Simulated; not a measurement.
# Li4Ce2, PBE: a self-consistent calculation at fixed positions

Program: an electronic-structure code (development build), plane waves with its own PAW datasets. The cell is a known structure type with other elements put in, at an estimated volume. It was generated, and needn't be a real material.

## Input

Lengths are in Å, energies in eV and positions fractional. Keys for the starting density, mixing and convergence are left out.

```yaml
crystal:
  lattice:
    - [-2.15703123, 3.43274772, 3.67133548]
    - [4.31406246, 0.0, 0.0]
    - [2.15703123, 3.43274772, -3.67133548]
  atoms:
    - { symbol: Li, position: [0.2158, 0.1648, 0.8862] }
    - { symbol: Li, position: [0.6138, 0.1648, 0.2842] }
    - { symbol: Li, position: [0.7842, 0.8352, 0.1138] }
    - { symbol: Li, position: [0.3862, 0.8352, 0.7158] }
    - { symbol: Ce, position: [0.7877, 0.5377, 0.7123] }
    - { symbol: Ce, position: [0.2123, 0.4623, 0.2877] }
kpoints:
  mp_grid: { grid: [4, 5, 4], shift: [0.0, 0.5, 0.0] }
magnetization:
  spin_polarized: true
scf:
  occupations: { method: cold, width: 0.0272 }
hamiltonian:
  pseudopotentials: { kind: paw }
  xc: pbe
basis:
  ecutwfc: 420
```

## Result

- Free energy: -13966.8170 eV per cell, -2327.8028 eV per atom (its zero depends on the PAW datasets)
- Energy extrapolated to zero smearing: -13966.8172 eV per cell
- Valence electrons: 36
- k-points at the start of the run: 27
- Spin: collinear
- Total spin moment of the cell: about 2.6 μB

Electrons near each atom are the smooth valence density's integral over a sphere (radii in Å: Li 1.40, Ce 1.40). The spheres may overlap, only waves up to 11 Å⁻¹ are summed, and the values aren't ionic charges. The spin moments are the program's own, from other spheres that don't overlap.

| Atom | Electrons | Spin moment, μB |
|---|---|---|
| Li 1 | 3.01 | 0.03 |
| Li 2 | 3.01 | 0.03 |
| Li 3 | 3.01 | 0.03 |
| Li 4 | 3.01 | 0.03 |
| Ce 5 | 9.44 | 0.89 |
| Ce 6 | 9.44 | 0.89 |

Long-wave Fourier components of the smooth valence density, as its integral over the cell times exp(-iG·r), in electrons:

| h k l | d, Å | Re | Im |
|---|---|---|---|
| 1 0 0 | 5.015 | 1.20 | 0.00 |
| 0 0 1 | 5.015 | -1.20 | 0.00 |
| 0 1 0 | 3.720 | -7.73 | 0.00 |
| 1 -1 -1 | 3.720 | -7.73 | 0.00 |
| 1 0 -1 | 3.671 | 6.83 | 0.00 |
| 1 0 1 | 3.433 | -4.61 | 0.00 |
| 1 1 0 | 2.589 | -4.93 | 0.00 |
| 2 -1 -1 | 2.589 | -4.92 | 0.00 |
| 0 1 -1 | 2.589 | 4.93 | 0.00 |
| 1 -1 -2 | 2.589 | 4.92 | 0.00 |
| 1 1 1 | 2.523 | 8.97 | 0.00 |
| 1 -1 1 | 2.523 | 8.97 | 0.00 |
| 2 -1 0 | 2.523 | 8.97 | 0.00 |
| 0 1 2 | 2.523 | 8.97 | 0.00 |

This state isn't known to be the ground state. An open f shell has many self-consistent states, and a run often ends in a higher one.
